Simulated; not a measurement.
# Cd3Bi, PBE: a self-consistent calculation at fixed positions

Program: an electronic-structure code (development build), plane waves with its own PAW datasets. The cell is a known structure type with other elements put in, at an estimated volume. It was generated, and needn't be a real material.

## Input

Lengths are in Å, energies in eV and positions fractional. Keys for the starting density, mixing and convergence are left out.

```yaml
crystal:
  lattice:
    - [4.490933, 0.0, 0.0]
    - [0.0, 4.490933, 0.0]
    - [0.0, 0.0, 4.490933]
  atoms:
    - { symbol: Cd, position: [0.0, 0.5, 0.5] }
    - { symbol: Cd, position: [0.5, 0.0, 0.5] }
    - { symbol: Cd, position: [0.5, 0.5, 0.0] }
    - { symbol: Bi, position: [0.0, 0.0, 0.0] }
kpoints:
  mp_grid: { grid: [4, 4, 4], shift: [0.0, 0.0, 0.0] }
magnetization:
  spin_polarized: false
scf:
  occupations: { method: fermi_dirac, width: 0.0422 }
  lower_state_search: "off"
hamiltonian:
  pseudopotentials: { kind: paw }
  xc: pbe
basis:
  ecutwfc: 420
```

## Result

- Free energy: -37159.3239 eV per cell, -9289.8310 eV per atom (its zero depends on the PAW datasets)
- Energy extrapolated to zero smearing: -37159.3144 eV per cell
- Valence electrons: 75
- k-points at the start of the run: 10
- Spin: not polarised

Electrons near each atom are the smooth valence density's integral over a sphere (radii in Å: Cd 1.40, Bi 1.40). The spheres may overlap, only waves up to 11 Å⁻¹ are summed, and the values aren't ionic charges.

| Atom | Electrons |
|---|---|
| Cd 1 | 18.74 |
| Cd 2 | 18.74 |
| Cd 3 | 18.74 |
| Bi 4 | 12.88 |

Long-wave Fourier components of the smooth valence density, as its integral over the cell times exp(-iG·r), in electrons:

| h k l | d, Å | Re | Im |
|---|---|---|---|
| 0 0 1 | 4.491 | -5.52 | 0.00 |
| 0 1 0 | 4.491 | -5.52 | 0.00 |
| 1 0 0 | 4.491 | -5.52 | 0.00 |
| 0 1 1 | 3.176 | -5.57 | 0.00 |
| 0 1 -1 | 3.176 | -5.57 | 0.00 |
| 1 0 1 | 3.176 | -5.57 | 0.00 |
| 1 0 -1 | 3.176 | -5.57 | 0.00 |
| 1 1 0 | 3.176 | -5.57 | 0.00 |
| 1 -1 0 | 3.176 | -5.57 | 0.00 |
| 1 1 1 | 2.593 | 42.7 | 0.00 |
| 1 1 -1 | 2.593 | 42.7 | 0.00 |
| 1 -1 1 | 2.593 | 42.7 | 0.00 |
| 1 -1 -1 | 2.593 | 42.7 | 0.00 |
| 0 0 2 | 2.245 | 36.9 | 0.00 |

This state isn't known to be the ground state.
